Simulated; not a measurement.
# Sn4Ga2Nb10, r2SCAN: a self-consistent calculation at fixed positions

Program: an electronic-structure code (development build), plane waves with its own PAW datasets. The cell is disordered. It was generated, and needn't be a real material.

## Input

Lengths are in Å, energies in eV and positions fractional. Keys for the starting density, mixing and convergence are left out.

```yaml
crystal:
  lattice:
    - [7.224994, 1.404014, -1.388443]
    - [0.814828, 6.780827, 0.797873]
    - [-1.841806, 0.950795, 7.473264]
  atoms:
    - { symbol: Sn, position: [0.946616, 0.905202, 0.692083] }
    - { symbol: Sn, position: [0.755573, 0.726748, 0.476758] }
    - { symbol: Sn, position: [0.207033, 0.402327, 0.342551] }
    - { symbol: Sn, position: [0.953288, 0.631929, 0.96679] }
    - { symbol: Ga, position: [0.267043, 0.356369, 0.039912] }
    - { symbol: Ga, position: [0.853727, 0.973958, 0.014201] }
    - { symbol: Nb, position: [0.477666, 0.960248, 0.8358] }
    - { symbol: Nb, position: [0.139615, 0.387299, 0.663593] }
    - { symbol: Nb, position: [0.337788, 0.686305, 0.624087] }
    - { symbol: Nb, position: [0.600072, 0.207864, 0.375701] }
    - { symbol: Nb, position: [0.154004, 0.053559, 0.961423] }
    - { symbol: Nb, position: [0.733547, 0.374487, 0.695078] }
    - { symbol: Nb, position: [0.762362, 0.573813, 0.187832] }
    - { symbol: Nb, position: [0.403344, 0.663901, 0.284082] }
    - { symbol: Nb, position: [0.588202, 0.317323, 0.98794] }
    - { symbol: Nb, position: [0.02954, 0.123573, 0.420116] }
kpoints:
  mp_grid: { grid: [3, 3, 3], shift: [0.5, 0.0, 0.0] }
magnetization:
  spin_polarized: false
scf:
  occupations: { method: methfessel_paxton, width: 0.0927 }
  lower_state_search: "off"
hamiltonian:
  pseudopotentials: { kind: paw }
  xc: r2scan
basis:
  ecutwfc: 500
```

## Result

- Free energy: -77356.9115 eV per cell, -4834.8070 eV per atom (its zero depends on the PAW datasets)
- Energy extrapolated to zero smearing: -77356.9126 eV per cell
- Valence electrons: 212
- k-points at the start of the run: 14
- Spin: not polarised

Electrons near each atom are the smooth valence density's integral over a sphere (radii in Å: Sn 1.40, Ga 1.40, Nb 1.40). The spheres may overlap, only waves up to 11 Å⁻¹ are summed, and the values aren't ionic charges.

| Atom | Electrons |
|---|---|
| Sn 1 | 12.82 |
| Sn 2 | 12.71 |
| Sn 3 | 12.76 |
| Sn 4 | 12.83 |
| Ga 5 | 12.73 |
| Ga 6 | 12.46 |
| Nb 7 | 11.21 |
| Nb 8 | 11.45 |
| Nb 9 | 11.31 |
| Nb 10 | 11.47 |
| Nb 11 | 11.49 |
| Nb 12 | 11.31 |
| Nb 13 | 11.44 |
| Nb 14 | 11.41 |
| Nb 15 | 11.39 |
| Nb 16 | 11.30 |

Long-wave Fourier components of the smooth valence density, as its integral over the cell times exp(-iG·r), in electrons:

| h k l | d, Å | Re | Im |
|---|---|---|---|
| 0 0 1 | 6.702 | 6.43 | 4.53 |
| 1 0 0 | 6.353 | 12.3 | 3.00 |
| 1 0 -1 | 6.327 | 2.17 | -10.8 |
| 0 1 0 | 6.185 | -14.2 | -6.49 |
| 1 1 0 | 5.694 | -2.38 | 12.7 |
| 0 1 1 | 5.638 | 3.48 | 11.6 |
| 1 1 -1 | 4.565 | -8.57 | 7.42 |
| 1 -1 -1 | 4.293 | -5.32 | -10.8 |
| 1 1 1 | 4.145 | -7.29 | 15.7 |
| 0 1 -1 | 3.912 | 13.4 | -22.8 |
| 1 0 1 | 3.804 | 1.68 | 9.42 |
| 1 0 -2 | 3.788 | 11.8 | 14.9 |
| 1 -1 0 | 3.753 | 24.4 | 4.93 |
| 2 0 -1 | 3.598 | 9.07 | -3.77 |

This state isn't known to be the ground state.
